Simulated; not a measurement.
# CH3Cl, a composed functional: a self-consistent calculation at fixed positions

Program: an electronic-structure code (development build), plane waves with its own PAW datasets. The system is an isolated atom, molecule or cluster in a periodic box.

## Input

Lengths are in Å, energies in eV and positions fractional. Keys for the starting density, mixing and convergence are left out.

```yaml
crystal:
  lattice:
    - [10.832805, 0.0, 0.0]
    - [0.0, 11.091348, 0.0]
    - [0.0, 0.0, 10.653158]
  atoms:
    - { symbol: C, position: [0.470888856, 0.508182448, 0.503995957] }
    - { symbol: H, position: [0.410467213, 0.509926995, 0.582610963] }
    - { symbol: H, position: [0.42087487, 0.491297546, 0.417389037] }
    - { symbol: Cl, position: [0.589532787, 0.400899086, 0.516052636] }
    - { symbol: H, position: [0.508202014, 0.599100914, 0.498234062] }
kpoints:
  mp_grid: { grid: [1, 1, 1], shift: [0.0, 0.0, 0.0] }
magnetization:
  spin_polarized: false
scf:
  occupations: { method: fixed }
  lower_state_search: "off"
hamiltonian:
  pseudopotentials: { kind: paw }
  xc: { exchange: rpw86, correlation: pbe }
basis:
  ecutwfc: 420
```

## Result

- Free energy: -1398.9884 eV per cell, -279.7977 eV per atom (its zero depends on the PAW datasets)
- Valence electrons: 14
- k-points at the start of the run: 1
- Spin: not polarised

Electrons near each atom are the smooth valence density's integral over a sphere (radii in Å: C 1.06, H 0.66, Cl 1.28). The spheres may overlap, only waves up to 11 Å⁻¹ are summed, and the values aren't ionic charges.

| Atom | Electrons |
|---|---|
| C 1 | 4.55 |
| H 2 | 0.91 |
| H 3 | 0.88 |
| Cl 4 | 6.35 |
| H 5 | 0.88 |

Long-wave Fourier components of the smooth valence density, as its integral over the cell times exp(-iG·r), in electrons:

| h k l | d, Å | Re | Im |
|---|---|---|---|
| 0 1 0 | 11.091 | -11.9 | -3.22 |
| 1 0 0 | 10.833 | -12.0 | 2.04 |
| 0 0 1 | 10.653 | -13.0 | 0.76 |
| 1 1 0 | 7.750 | 12.2 | 1.20 |
| 1 -1 0 | 7.750 | 8.26 | -3.74 |
| 0 1 1 | 7.683 | 11.4 | 2.38 |
| 0 1 -1 | 7.683 | 10.8 | 3.59 |
| 1 0 1 | 7.596 | 10.9 | -2.58 |
| 1 0 -1 | 7.596 | 11.5 | -1.36 |
| 1 1 1 | 6.267 | -11.5 | -0.35 |
| 1 1 -1 | 6.267 | -11.4 | -1.73 |
| 1 -1 1 | 6.267 | -7.21 | 3.82 |
| 1 -1 -1 | 6.267 | -8.19 | 3.27 |
| 0 2 0 | 5.546 | 7.17 | 4.29 |

This state isn't known to be the ground state.
